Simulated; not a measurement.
# MgAl2Se4, r2SCAN: a self-consistent calculation at fixed positions

Program: an electronic-structure code (development build), plane waves with its own PAW datasets. The cell is a crystal's, with a point defect. It was generated, and needn't be a real material. It carries a charge of -1 e.

## Input

Lengths are in Å, energies in eV and positions fractional. Keys for the starting density, mixing and convergence are left out.

```yaml
crystal:
  lattice:
    - [0.032828, 5.571159, 0.01292]
    - [5.590357, 0.032828, -0.009059]
    - [2.820565, 2.789199, -5.550321]
  atoms:
    - { symbol: Mg, position: [0.995017, 0.007936, 0.991344] }
    - { symbol: Al, position: [0.745732, 0.251263, 0.50833] }
    - { symbol: Se, position: [0.366344, 0.363781, 0.751955] }
    - { symbol: Se, position: [0.611098, 0.125104, 0.255976] }
    - { symbol: Se, position: [0.889071, 0.903706, 0.726873] }
    - { symbol: Se, position: [0.118777, 0.593993, 0.267962] }
    - { symbol: Al, position: [0.51852, 0.505098, 0.992151] }
kpoints:
  mp_grid: { grid: [4, 4, 3], shift: [0.5, 0.5, 0.5] }
magnetization:
  spin_polarized: false
scf:
  occupations: { method: fermi_dirac }
  lower_state_search: "off"
hamiltonian:
  pseudopotentials: { kind: paw }
  xc: r2scan
total_charge: -1
basis:
  ecutwfc: 500
```

## Result

- Free energy: -24918.8208 eV per cell, -3559.8315 eV per atom (its zero depends on the PAW datasets)
- Energy extrapolated to zero smearing: -24918.7757 eV per cell
- Valence electrons: 81
- k-points at the start of the run: 24
- Spin: not polarised

Electrons near each atom are the smooth valence density's integral over a sphere (radii in Å: Mg 1.40, Al 1.40, Se 1.40). The spheres may overlap, only waves up to 11 Å⁻¹ are summed, and the values aren't ionic charges.

| Atom | Electrons |
|---|---|
| Mg 1 | 9.33 |
| Al 2 | 2.45 |
| Se 3 | 15.27 |
| Se 4 | 15.26 |
| Se 5 | 15.32 |
| Se 6 | 15.26 |
| Al 7 | 2.21 |

Long-wave Fourier components of the smooth valence density, as the integral over the cell of the density times exp(-iG·r), in electrons:

| h k l | d, Å | Re | Im |
|---|---|---|---|
| 0 0 1 | 5.552 | 4.64 | 0.63 |
| 0 1 1 | 5.000 | 6.72 | 3.59 |
| 1 0 0 | 4.989 | 7.80 | 0.02 |
| 0 1 0 | 4.987 | 7.45 | -6.54 |
| 1 0 1 | 4.970 | 5.50 | 0.39 |
| 1 1 1 | 3.969 | 7.89 | 2.52 |
| 1 -1 0 | 3.923 | 7.88 | 2.34 |
| 1 1 0 | 3.231 | 6.47 | 44.8 |
| 1 1 2 | 3.228 | 10.1 | -45.2 |
| 1 -1 -1 | 3.212 | 8.76 | -45.5 |
| 1 -1 1 | 3.196 | 8.43 | 45.8 |
| 0 1 2 | 3.091 | 7.50 | -0.12 |
| 1 0 -1 | 3.090 | 3.91 | -2.42 |
| 0 1 -1 | 3.082 | 5.54 | -4.89 |

This state isn't known to be the ground state.
